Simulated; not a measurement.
# W2BiCuO8, PBE: a self-consistent calculation at fixed positions

Program: an electronic-structure code (development build), plane waves with its own PAW datasets. The cell matches entry 2002544 of the Crystallography Open Database, at 0.993 times its volume per atom.

## Input

Lengths are in Å, energies in eV and positions fractional. Keys for the starting density, mixing and convergence are left out.

```yaml
crystal:
  lattice:
    - [6.059271, 0.0, 0.0]
    - [-2.103307, 5.692074, 0.0]
    - [-0.162086, -2.092962, 4.531216]
  atoms:
    - { symbol: W, position: [0.0449, 0.6198, 0.3987] }
    - { symbol: W, position: [0.3816, 0.5812, 0.8943] }
    - { symbol: Bi, position: [0.7119, 0.0995, 0.6489] }
    - { symbol: Cu, position: [0.2125, 0.1007, 0.1463] }
    - { symbol: O, position: [0.167, 0.794, 0.186] }
    - { symbol: O, position: [0.943, 0.847, 0.621] }
    - { symbol: O, position: [0.796, 0.367, 0.119] }
    - { symbol: O, position: [0.204, 0.392, 0.102] }
    - { symbol: O, position: [0.497, 0.365, 0.647] }
    - { symbol: O, position: [0.66, 0.815, 0.096] }
    - { symbol: O, position: [0.047, 0.411, 0.617] }
    - { symbol: O, position: [0.371, 0.792, 0.685] }
kpoints:
  mp_grid: { grid: [3, 4, 4], shift: [0.5, 0.0, 0.0] }
magnetization:
  spin_polarized: false
scf:
  occupations: { method: fermi_dirac }
  lower_state_search: "off"
hamiltonian:
  pseudopotentials: { kind: paw }
  xc: pbe
basis:
  ecutwfc: 420
```

## Result

- Free energy: -44331.0032 eV per cell, -3694.2503 eV per atom (its zero depends on the PAW datasets)
- Energy extrapolated to zero smearing: -44331.0027 eV per cell
- Valence electrons: 110
- k-points at the start of the run: 26
- Spin: not polarised

Electrons near each atom are the smooth valence density's integral over a sphere (radii in Å: W 1.40, Bi 1.40, Cu 1.40, O 0.95). The spheres may overlap, only waves up to 11 Å⁻¹ are summed, and the values aren't ionic charges.

| Atom | Electrons |
|---|---|
| W 1 | 14.11 |
| W 2 | 13.71 |
| Bi 3 | 12.58 |
| Cu 4 | 18.75 |
| O 5 | 5.87 |
| O 6 | 5.82 |
| O 7 | 5.79 |
| O 8 | 5.82 |
| O 9 | 5.74 |
| O 10 | 5.78 |
| O 11 | 5.79 |
| O 12 | 5.79 |

Long-wave Fourier components of the smooth valence density, as the integral over the cell of the density times exp(-iG·r), in electrons:

| h k l | d, Å | Re | Im |
|---|---|---|---|
| 1 0 0 | 5.580 | 7.84 | -19.8 |
| 0 1 0 | 5.168 | -2.04 | 1.24 |
| 1 -1 0 | 4.845 | -5.26 | 4.26 |
| 0 0 1 | 4.531 | 5.09 | -2.77 |
| 0 1 -1 | 4.457 | 2.73 | 0.71 |
| 1 0 -1 | 3.899 | 5.49 | 2.44 |
| 1 -1 1 | 3.765 | -1.70 | -1.70 |
| 1 1 -1 | 3.255 | 16.5 | -36.6 |
| 1 0 1 | 3.230 | -22.9 | -28.8 |
| 1 1 0 | 3.219 | 1.41 | 4.15 |
| 2 -1 0 | 2.988 | -14.1 | -23.8 |
| 1 -1 -1 | 2.987 | 32.7 | 9.24 |
| 1 -2 1 | 2.885 | 17.3 | -27.7 |
| 0 1 1 | 2.863 | -0.52 | -8.91 |

This state isn't known to be the ground state.
